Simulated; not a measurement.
# Cr2ZnSnS4, r2SCAN: a self-consistent calculation at fixed positions

Program: an electronic-structure code (development build), plane waves with its own PAW datasets. The cell is a known structure type with other elements put in, at an estimated volume. It was generated, and needn't be a real material.

## Input

Lengths are in Å, energies in eV and positions fractional. Keys for the starting density, mixing and convergence are left out.

```yaml
crystal:
  lattice:
    - [0.0, 5.3937639, 0.0]
    - [5.3937639, 0.0, 0.0]
    - [2.69688145, 2.69688145, -5.38443387]
  atoms:
    - { symbol: Cr, position: [0.0, 0.0, 0.0], spin: 3.0 }
    - { symbol: Cr, position: [0.75, 0.25, 0.5], spin: -3.0 }
    - { symbol: Zn, position: [0.25, 0.75, 0.5], spin: 0.0 }
    - { symbol: Sn, position: [0.5, 0.5, 0.0], spin: 0.0 }
    - { symbol: S, position: [0.37161, 0.88441, 0.74358], spin: 0.0 }
    - { symbol: S, position: [0.11559, 0.11519, 0.25642], spin: 0.0 }
    - { symbol: S, position: [0.88481, 0.37201, 0.74358], spin: 0.0 }
    - { symbol: S, position: [0.62799, 0.62839, 0.25642], spin: 0.0 }
kpoints:
  mp_grid: { grid: [4, 4, 4], shift: [0.0, 0.0, 0.0] }
magnetization:
  spin_polarized: true
scf:
  occupations: { method: fermi_dirac, width: 0.0862 }
hamiltonian:
  pseudopotentials: { kind: paw }
  xc: r2scan
basis:
  ecutwfc: 500
```

## Result

- Free energy: -19756.8485 eV per cell, -2469.6061 eV per atom (its zero depends on the PAW datasets)
- Energy extrapolated to zero smearing: -19756.8418 eV per cell
- Valence electrons: 78
- k-points at the start of the run: 14
- Spin: collinear
- Total spin moment of the cell: about 0.0 μB

Electrons near each atom are the smooth valence density's integral over a sphere (radii in Å: Cr 1.40, Zn 1.40, Sn 1.40, S 1.32). The spheres may overlap, only waves up to 11 Å⁻¹ are summed, and the values aren't ionic charges. The spin moments are the program's own, from other spheres that don't overlap.

| Atom | Electrons | Spin moment, μB |
|---|---|---|
| Cr 1 | 13.51 | 3.33 |
| Cr 2 | 13.50 | -3.33 |
| Zn 3 | 11.52 | 0.00 |
| Sn 4 | 12.45 | 0.00 |
| S 5 | 5.62 | 0.00 |
| S 6 | 5.62 | 0.00 |
| S 7 | 5.62 | 0.00 |
| S 8 | 5.62 | 0.00 |

Long-wave Fourier components of the smooth valence density, as its integral over the cell times exp(-iG·r), in electrons:

| h k l | d, Å | Re | Im |
|---|---|---|---|
| 0 0 1 | 5.384 | 0.13 | 0.00 |
| 0 1 0 | 4.823 | 1.40 | -1.57 |
| 0 1 1 | 4.823 | 1.40 | 1.57 |
| 1 0 0 | 4.823 | 1.40 | 1.57 |
| 1 0 1 | 4.823 | 1.40 | -1.57 |
| 1 1 1 | 3.814 | 0.20 | 0.00 |
| 1 -1 0 | 3.814 | 0.20 | 0.00 |
| 1 1 2 | 3.112 | 36.2 | 11.2 |
| 1 -1 1 | 3.112 | 36.2 | -11.2 |
| 1 -1 -1 | 3.112 | 36.2 | 11.2 |
| 1 1 0 | 3.112 | 36.2 | -11.2 |
| 0 1 2 | 2.988 | 1.10 | -1.06 |
| 1 0 2 | 2.988 | 1.10 | 1.06 |
| 0 1 -1 | 2.988 | 1.10 | 1.06 |

This state isn't known to be the ground state.
